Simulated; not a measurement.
# I3BO3, a composed functional: a self-consistent calculation at fixed positions

Program: an electronic-structure code (development build), plane waves with its own PAW datasets. The cell is a known structure type with other elements put in, then strained and with its atoms displaced. It was generated, and needn't be a real material.

## Input

Lengths are in Å, energies in eV and positions fractional. Keys for the starting density, mixing and convergence are left out.

```yaml
crystal:
  lattice:
    - [5.836493, 3.552473, 1.297039]
    - [-5.809071, 3.444781, 1.449269]
    - [-0.079553, -6.966185, 1.294584]
  atoms:
    - { symbol: I, position: [0.517409, 0.503383, 0.986407] }
    - { symbol: I, position: [0.017047, 0.518438, 0.501518] }
    - { symbol: I, position: [0.500394, 0.993127, 0.485739] }
    - { symbol: B, position: [0.978488, 0.94628, 0.974093] }
    - { symbol: O, position: [0.847313, 0.140855, 0.01162] }
    - { symbol: O, position: [0.009451, 0.884863, 0.179498] }
    - { symbol: O, position: [0.185192, 0.01517, 0.903089] }
kpoints:
  mp_grid: { grid: [5, 5, 5], shift: [0.0, 0.0, 0.0] }
magnetization:
  spin_polarized: false
scf:
  occupations: { method: tetrahedron }
  lower_state_search: "off"
hamiltonian:
  pseudopotentials: { kind: paw }
  xc: { exchange: { b88: 0.26, slater: 0.74 }, correlation: pbe }
basis:
  ecutwfc: 420
```

## Result

- Free energy: -23870.2101 eV per cell, -3410.0300 eV per atom (its zero depends on the PAW datasets)
- Valence electrons: 72
- k-points at the start of the run: 63
- Spin: not polarised

Electrons near each atom are the smooth valence density's integral over a sphere (radii in Å: I 1.40, B 1.15, O 0.95). The spheres may overlap, only waves up to 11 Å⁻¹ are summed, and the values aren't ionic charges.

| Atom | Electrons |
|---|---|
| I 1 | 14.79 |
| I 2 | 14.76 |
| I 3 | 14.79 |
| B 4 | 2.53 |
| O 5 | 5.33 |
| O 6 | 5.45 |
| O 7 | 5.39 |

Long-wave Fourier components of the smooth valence density, as its integral over the cell times exp(-iG·r), in electrons:

| h k l | d, Å | Re | Im |
|---|---|---|---|
| 1 0 -1 | 6.032 | -7.58 | 7.04 |
| 0 1 -1 | 5.935 | -5.77 | -1.30 |
| 1 -1 0 | 5.821 | -7.23 | -4.58 |
| 0 1 0 | 3.790 | 1.41 | 1.56 |
| 0 0 1 | 3.749 | 0.68 | -1.72 |
| 1 0 0 | 3.739 | -0.73 | -0.54 |
| 1 1 -2 | 3.487 | -13.8 | -0.20 |
| 2 -1 -1 | 3.418 | -13.9 | 4.48 |
| 1 -2 1 | 3.365 | -13.4 | -3.62 |
| 1 1 -1 | 3.222 | 34.5 | -3.97 |
| 1 -1 -1 | 3.197 | 34.6 | -2.13 |
| 1 -1 1 | 3.108 | 33.6 | -1.44 |
| 2 0 -2 | 3.016 | 21.6 | 1.59 |
| 0 2 -2 | 2.968 | 26.9 | -15.6 |

This state isn't known to be the ground state.
